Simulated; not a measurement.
# Rb2Pa2F12, PBE: a self-consistent calculation at fixed positions

Program: an electronic-structure code (development build), plane waves with its own PAW datasets. The cell is strained, with displaced atoms. It was generated, and needn't be a real material.

## Input

Lengths are in Å, energies in eV and positions fractional. Keys for the starting density, mixing and convergence are left out.

```yaml
crystal:
  lattice:
    - [4.136405, 5.817741, 0.086435]
    - [4.252229, -5.895263, -0.047063]
    - [-0.028671, -0.065065, -6.021547]
  atoms:
    - { symbol: Rb, position: [0.24171, 0.737321, 0.586723] }
    - { symbol: Rb, position: [0.714839, 0.203153, 0.455856] }
    - { symbol: Pa, position: [0.451674, 0.964619, 0.018352] }
    - { symbol: Pa, position: [0.974382, 0.526731, 0.015143] }
    - { symbol: F, position: [0.423562, 0.555889, 0.946491] }
    - { symbol: F, position: [0.085847, 0.911613, 0.868062] }
    - { symbol: F, position: [0.558349, 0.402592, 0.124522] }
    - { symbol: F, position: [0.905103, 0.061295, 0.154407] }
    - { symbol: F, position: [0.680867, 0.941814, 0.690264] }
    - { symbol: F, position: [0.818723, 0.565703, 0.728437] }
    - { symbol: F, position: [0.973074, 0.724451, 0.269756] }
    - { symbol: F, position: [0.600185, 0.80377, 0.255174] }
    - { symbol: F, position: [0.302427, 0.107303, 0.20851] }
    - { symbol: F, position: [0.198579, 0.446487, 0.220831] }
    - { symbol: F, position: [0.068239, 0.300586, 0.733128] }
    - { symbol: F, position: [0.403645, 0.156506, 0.764117] }
kpoints:
  mp_grid: { grid: [3, 3, 3], shift: [0.0, 0.0, 0.0] }
magnetization:
  spin_polarized: false
scf:
  occupations: { method: fermi_dirac }
  lower_state_search: "off"
hamiltonian:
  pseudopotentials: { kind: paw }
  xc: pbe
basis:
  ecutwfc: 420
```

## Result

- Free energy: -43537.7367 eV per cell, -2721.1085 eV per atom (its zero depends on the PAW datasets)
- Energy extrapolated to zero smearing: -43537.6616 eV per cell
- Valence electrons: 128
- k-points at the start of the run: 14
- Spin: not polarised

Electrons near each atom are the smooth valence density's integral over a sphere (radii in Å: Rb 1.40, Pa 1.40, F 0.96). The spheres may overlap, only waves up to 11 Å⁻¹ are summed, and the values aren't ionic charges.

| Atom | Electrons |
|---|---|
| Rb 1 | 7.51 |
| Rb 2 | 7.55 |
| Pa 3 | 9.59 |
| Pa 4 | 9.59 |
| F 5 | 6.52 |
| F 6 | 6.59 |
| F 7 | 6.54 |
| F 8 | 6.54 |
| F 9 | 6.62 |
| F 10 | 6.67 |
| F 11 | 6.67 |
| F 12 | 6.60 |
| F 13 | 6.66 |
| F 14 | 6.61 |
| F 15 | 6.56 |
| F 16 | 6.65 |

Long-wave Fourier components of the smooth valence density, as the integral over the cell of the density times exp(-iG·r), in electrons:

| h k l | d, Å | Re | Im |
|---|---|---|---|
| 0 1 0 | 6.882 | 3.54 | 3.19 |
| 1 0 0 | 6.757 | -0.04 | -3.90 |
| 0 0 1 | 6.020 | 23.5 | -3.35 |
| 1 -1 0 | 5.855 | -11.9 | -3.57 |
| 0 1 1 | 4.543 | -3.60 | 1.75 |
| 1 0 -1 | 4.542 | -3.69 | -11.2 |
| 0 1 -1 | 4.520 | -5.03 | -0.80 |
| 1 0 1 | 4.449 | -1.86 | -6.56 |
| 1 -1 -1 | 4.245 | 4.03 | -0.60 |
| 1 1 0 | 4.194 | -13.3 | 5.70 |
| 1 -1 1 | 4.151 | 11.2 | -11.4 |
| 1 -2 0 | 3.565 | -1.56 | 3.60 |
| 2 -1 0 | 3.513 | -6.58 | -3.52 |
| 1 1 -1 | 3.457 | -9.25 | -1.35 |

This state isn't known to be the ground state.
